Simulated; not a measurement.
# Rb2P2Au6, r2SCAN: a self-consistent calculation at fixed positions

Program: an electronic-structure code (development build), plane waves with its own PAW datasets. The cell is a known structure type with other elements put in, at an estimated volume. It was generated, and needn't be a real material.

## Input

Lengths are in Å, energies in eV and positions fractional. Keys for the starting density, mixing and convergence are left out.

```yaml
crystal:
  lattice:
    - [3.257205, 5.641642, 0.0]
    - [-3.257205, 5.641642, 0.0]
    - [-3.257205, 1.880544, 6.799803]
  atoms:
    - { symbol: Rb, position: [0.3291, 0.3418, 0.9873] }
    - { symbol: Rb, position: [0.67128, 0.65744, 0.01394] }
    - { symbol: P, position: [0.0567, 0.8866, 0.17] }
    - { symbol: P, position: [0.9424, 0.1152, 0.8271] }
    - { symbol: Au, position: [0.7651, 0.1362, 0.2603] }
    - { symbol: Au, position: [0.0987, 0.5048, 0.2603] }
    - { symbol: Au, position: [0.3965, 0.8384, 0.2603] }
    - { symbol: Au, position: [0.2303, 0.8648, 0.7413] }
    - { symbol: Au, position: [0.9049, 0.489, 0.7413] }
    - { symbol: Au, position: [0.6061, 0.1636, 0.7413] }
kpoints:
  mp_grid: { grid: [4, 4, 3], shift: [0.0, 0.0, 0.0] }
magnetization:
  spin_polarized: false
scf:
  occupations: { method: fermi_dirac, width: 0.0155 }
  lower_state_search: "off"
hamiltonian:
  pseudopotentials: { kind: paw }
  xc: r2scan
basis:
  ecutwfc: 500
```

## Result

- Free energy: -87047.3027 eV per cell, -8704.7303 eV per atom (its zero depends on the PAW datasets)
- Energy extrapolated to zero smearing: -87047.3007 eV per cell
- Valence electrons: 142
- k-points at the start of the run: 26
- Spin: not polarised

Electrons near each atom are the smooth valence density's integral over a sphere (radii in Å: Rb 1.40, P 1.39, Au 1.40). The spheres may overlap, only waves up to 11 Å⁻¹ are summed, and the values aren't ionic charges.

| Atom | Electrons |
|---|---|
| Rb 1 | 7.71 |
| Rb 2 | 7.70 |
| P 3 | 5.71 |
| P 4 | 5.93 |
| Au 5 | 18.00 |
| Au 6 | 18.00 |
| Au 7 | 18.00 |
| Au 8 | 18.03 |
| Au 9 | 18.03 |
| Au 10 | 18.03 |

Long-wave Fourier components of the smooth valence density, as its integral over the cell times exp(-iG·r), in electrons:

| h k l | d, Å | Re | Im |
|---|---|---|---|
| 0 0 1 | 6.800 | 12.6 | -0.01 |
| 0 1 1 | 5.438 | 4.81 | -0.01 |
| 1 0 0 | 5.438 | 4.79 | -0.01 |
| 1 1 0 | 5.438 | 4.81 | 0.01 |
| 0 1 0 | 4.937 | 3.79 | -0.83 |
| 1 0 -1 | 4.937 | 3.79 | -0.83 |
| 1 1 1 | 4.937 | 3.78 | 0.83 |
| 1 1 -1 | 3.783 | -9.06 | -0.78 |
| 0 1 2 | 3.783 | -9.05 | 0.78 |
| 1 0 1 | 3.783 | -9.05 | 0.78 |
| 0 0 2 | 3.400 | -70.1 | 0.66 |
| 0 1 -1 | 3.306 | -10.8 | 0.04 |
| 1 0 -2 | 3.306 | -10.8 | 0.04 |
| 1 1 2 | 3.306 | -10.8 | -0.04 |

This state isn't known to be the ground state.
